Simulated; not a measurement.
# Mn2Cr4S8, r2SCAN: a self-consistent calculation at fixed positions

Program: an electronic-structure code (development build), plane waves with its own PAW datasets. The cell is strained, with displaced atoms. It was generated, and needn't be a real material.

## Input

Lengths are in Å, energies in eV and positions fractional. Keys for the starting density, mixing and convergence are left out.

```yaml
crystal:
  lattice:
    - [0.036373, 5.095306, 5.226465]
    - [5.184951, 0.036042, 5.226796]
    - [5.241929, 5.152616, -0.020936]
  atoms:
    - { symbol: Mn, position: [0.010415, 0.999399, 0.991414] }
    - { symbol: Mn, position: [0.250238, 0.253324, 0.250463] }
    - { symbol: Cr, position: [0.623856, 0.62778, 0.625715] }
    - { symbol: Cr, position: [0.123606, 0.629434, 0.624811] }
    - { symbol: Cr, position: [0.618742, 0.627046, 0.132164] }
    - { symbol: Cr, position: [0.63185, 0.12053, 0.622017] }
    - { symbol: S, position: [0.388837, 0.386198, 0.381695] }
    - { symbol: S, position: [0.410432, 0.866053, 0.866423] }
    - { symbol: S, position: [0.385046, 0.386286, 0.841891] }
    - { symbol: S, position: [0.862936, 0.410691, 0.864436] }
    - { symbol: S, position: [0.850129, 0.374893, 0.388926] }
    - { symbol: S, position: [0.86322, 0.866141, 0.86611] }
    - { symbol: S, position: [0.382597, 0.848676, 0.381198] }
    - { symbol: S, position: [0.865583, 0.862227, 0.40888] }
kpoints:
  mp_grid: { grid: [3, 3, 3], shift: [0.0, 0.5, 0.5] }
magnetization:
  spin_polarized: false
scf:
  occupations: { method: fermi_dirac }
  lower_state_search: "off"
hamiltonian:
  pseudopotentials: { kind: paw }
  xc: r2scan
basis:
  ecutwfc: 500
```

## Result

- Free energy: -28584.7964 eV per cell, -2041.7712 eV per atom (its zero depends on the PAW datasets)
- Energy extrapolated to zero smearing: -28584.3681 eV per cell
- Valence electrons: 134
- k-points at the start of the run: 14
- Spin: not polarised

Electrons near each atom are the smooth valence density's integral over a sphere (radii in Å: Mn 1.40, Cr 1.40, S 1.32). The spheres may overlap, only waves up to 11 Å⁻¹ are summed, and the values aren't ionic charges.

| Atom | Electrons |
|---|---|
| Mn 1 | 14.14 |
| Mn 2 | 14.20 |
| Cr 3 | 13.12 |
| Cr 4 | 13.16 |
| Cr 5 | 13.16 |
| Cr 6 | 13.19 |
| S 7 | 5.35 |
| S 8 | 5.37 |
| S 9 | 5.33 |
| S 10 | 5.33 |
| S 11 | 5.34 |
| S 12 | 5.34 |
| S 13 | 5.35 |
| S 14 | 5.34 |

Long-wave Fourier components of the smooth valence density, as the integral over the cell of the density times exp(-iG·r), in electrons:

| h k l | d, Å | Re | Im |
|---|---|---|---|
| 0 0 1 | 6.032 | -7.35 | 6.97 |
| 1 1 1 | 6.000 | -6.98 | -7.05 |
| 0 1 0 | 5.943 | -6.07 | 7.40 |
| 1 0 0 | 5.942 | -6.73 | 6.00 |
| 1 1 0 | 5.237 | 0.49 | -0.50 |
| 0 1 1 | 5.195 | -0.70 | 1.09 |
| 1 0 1 | 5.105 | -1.06 | -0.05 |
| 1 0 -1 | 3.695 | 23.4 | -2.84 |
| 1 2 1 | 3.681 | 23.4 | -0.98 |
| 1 1 2 | 3.675 | 23.3 | 0.97 |
| 0 1 -1 | 3.663 | 23.3 | -1.19 |
| 2 1 1 | 3.648 | 23.3 | -0.62 |
| 1 -1 0 | 3.609 | 23.1 | 0.68 |
| 1 1 -1 | 3.160 | 23.5 | -24.7 |

This state isn't known to be the ground state. Spin polarisation was switched off, and a magnetic state may lie much lower.
